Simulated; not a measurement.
# Rh3HoB, a composed functional: a self-consistent calculation at fixed positions

Program: an electronic-structure code (development build), plane waves with its own PAW datasets. The cell is a known structure type with other elements put in, then strained and with its atoms displaced. It was generated, and needn't be a real material.

## Input

Lengths are in Å, energies in eV and positions fractional. Keys for the starting density, mixing and convergence are left out.

```yaml
crystal:
  lattice:
    - [4.23138, 0.006953, -0.090876]
    - [0.006953, 4.161821, -0.051892]
    - [-0.090876, -0.051892, 4.141585]
  atoms:
    - { symbol: Rh, position: [0.015283, 0.497796, 0.497355] }
    - { symbol: Rh, position: [0.49692, 0.020449, 0.492719] }
    - { symbol: Rh, position: [0.514735, 0.489396, 0.992447] }
    - { symbol: Ho, position: [0.97309, 0.005137, 0.005415] }
    - { symbol: B, position: [0.508252, 0.49745, 0.497724] }
kpoints:
  mp_grid: { grid: [4, 4, 4], shift: [0.0, 0.0, 0.5] }
magnetization:
  spin_polarized: false
scf:
  occupations: { method: fermi_dirac }
  lower_state_search: standard
hamiltonian:
  pseudopotentials: { kind: paw }
  xc: { exchange: r2scan, correlation: pbesol }
basis:
  ecutwfc: 500
```

## Result

- Free energy: -30769.2474 eV per cell, -6153.8495 eV per atom (its zero depends on the PAW datasets)
- Energy extrapolated to zero smearing: -30769.0128 eV per cell
- Valence electrons: 75
- k-points at the start of the run: 32
- Spin: not polarised

Electrons near each atom are the smooth valence density's integral over a sphere (radii in Å: Rh 1.40, Ho 1.40, B 1.15). The spheres may overlap, only waves up to 11 Å⁻¹ are summed, and the values aren't ionic charges.

| Atom | Electrons |
|---|---|
| Rh 1 | 16.49 |
| Rh 2 | 16.55 |
| Rh 3 | 16.56 |
| Ho 4 | 19.00 |
| B 5 | 3.49 |

Long-wave Fourier components of the smooth valence density, as its integral over the cell times exp(-iG·r), in electrons:

| h k l | d, Å | Re | Im |
|---|---|---|---|
| 1 0 0 | 4.228 | 0.75 | 2.56 |
| 0 1 0 | 4.161 | 0.90 | -3.35 |
| 0 0 1 | 4.138 | 1.00 | -0.78 |
| 1 0 -1 | 3.024 | 4.01 | 5.12 |
| 0 1 -1 | 2.971 | 4.24 | 1.66 |
| 1 1 0 | 2.969 | 4.04 | 3.57 |
| 1 -1 0 | 2.962 | 3.82 | 0.50 |
| 0 1 1 | 2.898 | 4.07 | -0.83 |
| 1 0 1 | 2.895 | 3.89 | 3.71 |
| 1 1 -1 | 2.470 | 36.8 | -0.92 |
| 1 -1 -1 | 2.423 | 35.8 | 0.74 |
| 1 -1 1 | 2.394 | 35.6 | 1.83 |
| 1 1 1 | 2.359 | 35.3 | 0.22 |
| 2 0 0 | 2.114 | 31.5 | 0.78 |

This state isn't known to be the ground state.
